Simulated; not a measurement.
# CsClO3, PBE: a self-consistent calculation at fixed positions

Program: an electronic-structure code (development build), plane waves with its own PAW datasets. The cell is strained, with displaced atoms. It was generated, and needn't be a real material.

## Input

Lengths are in Å, energies in eV and positions fractional. Keys for the starting density, mixing and convergence are left out.

```yaml
crystal:
  lattice:
    - [3.159385, 1.835343, 2.700695]
    - [-3.148641, 1.811516, 2.704213]
    - [-0.015263, -3.657062, 2.709331]
  atoms:
    - { symbol: Cs, position: [0.975157, 0.010631, 0.020933] }
    - { symbol: Cl, position: [0.475224, 0.47773, 0.462341] }
    - { symbol: O, position: [0.533796, 0.15055, 0.52428] }
    - { symbol: O, position: [0.520366, 0.537665, 0.151919] }
    - { symbol: O, position: [0.138827, 0.51107, 0.526523] }
kpoints:
  mp_grid: { grid: [4, 4, 4], shift: [0.5, 0.0, 0.0] }
magnetization:
  spin_polarized: false
scf:
  occupations: { method: gaussian, width: 0.0735 }
  lower_state_search: "off"
hamiltonian:
  pseudopotentials: { kind: paw }
  xc: pbe
basis:
  ecutwfc: 420
```

## Result

- Free energy: -8448.5389 eV per cell, -1689.7078 eV per atom (its zero depends on the PAW datasets)
- Energy extrapolated to zero smearing: -8448.5389 eV per cell
- Valence electrons: 34
- k-points at the start of the run: 32
- Spin: not polarised

Electrons near each atom are the smooth valence density's integral over a sphere (radii in Å: Cs 1.40, Cl 1.28, O 0.95). The spheres may overlap, only waves up to 11 Å⁻¹ are summed, and the values aren't ionic charges.

| Atom | Electrons |
|---|---|
| Cs 1 | 6.71 |
| Cl 2 | 8.92 |
| O 3 | 5.84 |
| O 4 | 5.96 |
| O 5 | 5.79 |

Long-wave Fourier components of the smooth valence density, as the integral over the cell of the density times exp(-iG·r), in electrons:

| h k l | d, Å | Re | Im |
|---|---|---|---|
| 0 0 1 | 4.547 | -6.80 | -4.41 |
| 1 0 0 | 4.540 | -6.42 | -2.17 |
| 0 1 0 | 4.523 | -6.72 | -3.69 |
| 0 1 1 | 3.265 | 7.41 | 7.90 |
| 1 1 0 | 3.257 | 6.57 | 7.65 |
| 1 0 1 | 3.255 | 6.54 | 7.80 |
| 1 0 -1 | 3.172 | 4.50 | 0.01 |
| 1 -1 0 | 3.154 | 4.50 | 1.52 |
| 0 1 -1 | 3.151 | 4.49 | 0.60 |
| 1 1 1 | 2.705 | 3.93 | -12.9 |
| 1 -1 -1 | 2.600 | 7.22 | 5.44 |
| 1 1 -1 | 2.594 | 7.86 | -3.58 |
| 1 -1 1 | 2.583 | 7.87 | -4.45 |
| 0 0 2 | 2.273 | 8.41 | -5.17 |

This state isn't known to be the ground state.
